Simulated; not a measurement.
# AlB2Fe2, a composed functional: a self-consistent calculation at fixed positions

Program: an electronic-structure code (development build), plane waves with its own PAW datasets. The cell is strained, with displaced atoms. It was generated, and needn't be a real material.

## Input

Lengths are in Å, energies in eV and positions fractional. Keys for the starting density, mixing and convergence are left out.

```yaml
crystal:
  lattice:
    - [2.910821, -0.018701, 0.069018]
    - [1.490746, -5.443315, -0.081359]
    - [-0.067884, -0.060315, -2.877458]
  atoms:
    - { symbol: Al, position: [0.995954, 0.974513, 0.9934], spin: 0.0 }
    - { symbol: B, position: [0.202702, 0.554343, 0.98813], spin: 0.0 }
    - { symbol: B, position: [0.766213, 0.441888, 0.02298], spin: 0.0 }
    - { symbol: Fe, position: [0.306664, 0.293378, 0.480288], spin: 4.0 }
    - { symbol: Fe, position: [0.607554, 0.717168, 0.514156], spin: 4.0 }
kpoints:
  mp_grid: { grid: [6, 4, 6], shift: [0, 0, 0] }
magnetization:
  spin_polarized: true
scf:
  occupations: { method: gaussian, width: 0.015 }
hamiltonian:
  pseudopotentials: { kind: paw }
  xc:
    exchange: pbe
    correlation: pbe
    exx: { coeff: 0.348, omega: 0.298 }
basis:
  ecutwfc: 420
```

## Result

- Free energy: -9806.7672 eV per cell, -1961.3534 eV per atom (its zero depends on the PAW datasets)
- Energy extrapolated to zero smearing: -9806.7671 eV per cell
- Valence electrons: 41
- k-points at the start of the run: 76
- Spin: collinear
- Total spin moment of the cell: about 4.4 μB

Electrons near each atom are the smooth valence density's integral over a sphere (radii in Å: Al 1.40, B 1.15, Fe 1.40). The spheres may overlap, only waves up to 11 Å⁻¹ are summed, and the values aren't ionic charges. The spin moments are the program's own, from other spheres that don't overlap.

| Atom | Electrons | Spin moment, μB |
|---|---|---|
| Al 1 | 2.60 | -0.07 |
| B 2 | 3.86 | 0.00 |
| B 3 | 3.83 | -0.03 |
| Fe 4 | 16.42 | 2.44 |
| Fe 5 | 16.52 | 2.21 |

Long-wave Fourier components of the smooth valence density, as its integral over the cell times exp(-iG·r), in electrons:

| h k l | d, Å | Re | Im |
|---|---|---|---|
| 0 1 0 | 5.430 | -9.40 | 0.51 |
| 0 0 1 | 2.873 | -19.1 | -0.49 |
| 1 1 0 | 2.819 | -13.2 | -3.28 |
| 1 0 0 | 2.799 | -11.6 | -3.40 |
| 0 2 0 | 2.715 | -16.9 | 1.47 |
| 0 1 1 | 2.586 | 0.70 | 0.03 |
| 0 1 -1 | 2.496 | 5.13 | -0.45 |
| 1 2 0 | 2.283 | 15.8 | 3.33 |
| 1 -1 0 | 2.251 | 15.7 | 5.11 |
| 1 0 -1 | 2.064 | 11.2 | 2.90 |
| 1 1 -1 | 2.049 | 9.62 | 2.12 |
| 0 2 1 | 2.017 | 16.7 | -0.81 |
| 1 1 1 | 1.978 | 11.5 | 3.00 |
| 1 0 1 | 1.950 | 7.84 | 2.26 |

This state isn't known to be the ground state.
